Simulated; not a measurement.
# Ca2H2Cl2, PBE: a self-consistent calculation at fixed positions

Program: an electronic-structure code (development build), plane waves with its own PAW datasets. The cell is a known structure type with other elements put in, at an estimated volume. It was generated, and needn't be a real material.

## Input

Lengths are in Å, energies in eV and positions fractional. Keys for the starting density, mixing and convergence are left out.

```yaml
crystal:
  lattice:
    - [3.747485, 0.0, 0.0]
    - [0.0, 3.747485, 0.0]
    - [0.0, 0.0, 7.684385]
  atoms:
    - { symbol: Ca, position: [0.0, 0.5, 0.14] }
    - { symbol: Ca, position: [0.5, 0.0, 0.86] }
    - { symbol: H, position: [0.0, 0.0, 0.0] }
    - { symbol: H, position: [0.5, 0.5, 0.0] }
    - { symbol: Cl, position: [0.0, 0.5, 0.67] }
    - { symbol: Cl, position: [0.5, 0.0, 0.33] }
kpoints:
  mp_grid: { grid: [5, 5, 3], shift: [0.0, 0.0, 0.0] }
magnetization:
  spin_polarized: false
scf:
  occupations: { method: cold, width: 0.1443 }
  lower_state_search: "off"
hamiltonian:
  pseudopotentials: { kind: paw }
  xc: pbe
basis:
  ecutwfc: 420
```

## Result

- Free energy: -5832.9501 eV per cell, -972.1583 eV per atom (its zero depends on the PAW datasets)
- Energy extrapolated to zero smearing: -5832.9501 eV per cell
- Valence electrons: 36
- k-points at the start of the run: 12
- Spin: not polarised

Electrons near each atom are the smooth valence density's integral over a sphere (radii in Å: Ca 1.40, H 0.66, Cl 1.28). The spheres may overlap, only waves up to 11 Å⁻¹ are summed, and the values aren't ionic charges.

| Atom | Electrons |
|---|---|
| Ca 1 | 8.48 |
| Ca 2 | 8.48 |
| H 3 | 0.72 |
| H 4 | 0.72 |
| Cl 5 | 6.19 |
| Cl 6 | 6.19 |

Long-wave Fourier components of the smooth valence density, as its integral over the cell times exp(-iG·r), in electrons:

| h k l | d, Å | Re | Im |
|---|---|---|---|
| 0 0 1 | 7.684 | 7.09 | 0.00 |
| 0 0 2 | 3.842 | -5.62 | 0.00 |
| 0 1 1 | 3.368 | 0.00 | 2.18 |
| 0 1 -1 | 3.368 | 0.00 | -2.18 |
| 1 0 1 | 3.368 | 0.00 | -2.18 |
| 1 0 -1 | 3.368 | 0.00 | 2.18 |
| 0 1 2 | 2.683 | 0.00 | 15.0 |
| 0 1 -2 | 2.683 | 0.00 | -15.0 |
| 1 0 2 | 2.683 | 0.00 | -15.0 |
| 1 0 -2 | 2.683 | 0.00 | 15.0 |
| 1 1 0 | 2.650 | -14.2 | 0.00 |
| 1 -1 0 | 2.650 | -14.2 | 0.00 |
| 0 0 3 | 2.562 | -1.85 | 0.00 |
| 1 1 1 | 2.505 | -2.24 | 0.00 |

This state isn't known to be the ground state.
